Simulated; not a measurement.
# Li2SnCu, a composed functional: a self-consistent calculation at fixed positions

Program: an electronic-structure code (development build), plane waves with its own PAW datasets. The cell is disordered. It was generated, and needn't be a real material.

## Input

Lengths are in Å, energies in eV and positions fractional. Keys for the starting density, mixing and convergence are left out.

```yaml
crystal:
  lattice:
    - [4.128684, -0.076689, -0.314596]
    - [0.578563, 3.615018, -0.205024]
    - [0.245617, 0.131413, 4.1789]
  atoms:
    - { symbol: Li, position: [0.384861, 0.788904, 0.277967] }
    - { symbol: Sn, position: [0.838289, 0.775319, 0.705418] }
    - { symbol: Cu, position: [0.861022, 0.221882, 0.188588] }
    - { symbol: Li, position: [0.39044, 0.3717, 0.799015] }
kpoints:
  mp_grid: { grid: [5, 5, 4], shift: [0.5, 0.5, 0.0] }
magnetization:
  spin_polarized: false
scf:
  occupations: { method: fermi_dirac }
  lower_state_search: "off"
hamiltonian:
  pseudopotentials: { kind: paw }
  xc:
    exchange: { pbe: { weight: 1.0, kappa: 0.996, mu: 0.2584 } }
    correlation: lyp
basis:
  ecutwfc: 420
```

## Result

- Free energy: -13112.9120 eV per cell, -3278.2280 eV per atom (its zero depends on the PAW datasets)
- Energy extrapolated to zero smearing: -13112.8846 eV per cell
- Valence electrons: 39
- k-points at the start of the run: 51
- Spin: not polarised

Electrons near each atom are the smooth valence density's integral over a sphere (radii in Å: Li 1.40, Sn 1.40, Cu 1.40). The spheres may overlap, only waves up to 11 Å⁻¹ are summed, and the values aren't ionic charges.

| Atom | Electrons |
|---|---|
| Li 1 | 2.88 |
| Sn 2 | 12.41 |
| Cu 3 | 18.50 |
| Li 4 | 2.99 |

Long-wave Fourier components of the smooth valence density, as the integral over the cell of the density times exp(-iG·r), in electrons:

| h k l | d, Å | Re | Im |
|---|---|---|---|
| 0 0 1 | 4.187 | 3.61 | -5.34 |
| 1 0 0 | 4.098 | 12.5 | 18.3 |
| 0 1 0 | 3.629 | 3.34 | -5.59 |
| 1 0 -1 | 2.952 | -1.48 | 6.71 |
| 1 1 0 | 2.933 | 7.46 | -1.71 |
| 1 0 1 | 2.906 | 5.81 | -2.38 |
| 0 1 -1 | 2.760 | 17.2 | -5.24 |
| 0 1 1 | 2.724 | -16.7 | -10.7 |
| 1 -1 0 | 2.542 | -1.94 | 8.35 |
| 1 1 -1 | 2.427 | 18.7 | 13.0 |
| 1 1 1 | 2.378 | -7.45 | -18.4 |
| 1 -1 -1 | 2.174 | -15.5 | -11.1 |
| 1 -1 1 | 2.172 | 8.04 | 18.9 |
| 0 0 2 | 2.094 | -15.8 | -9.71 |

This state isn't known to be the ground state.
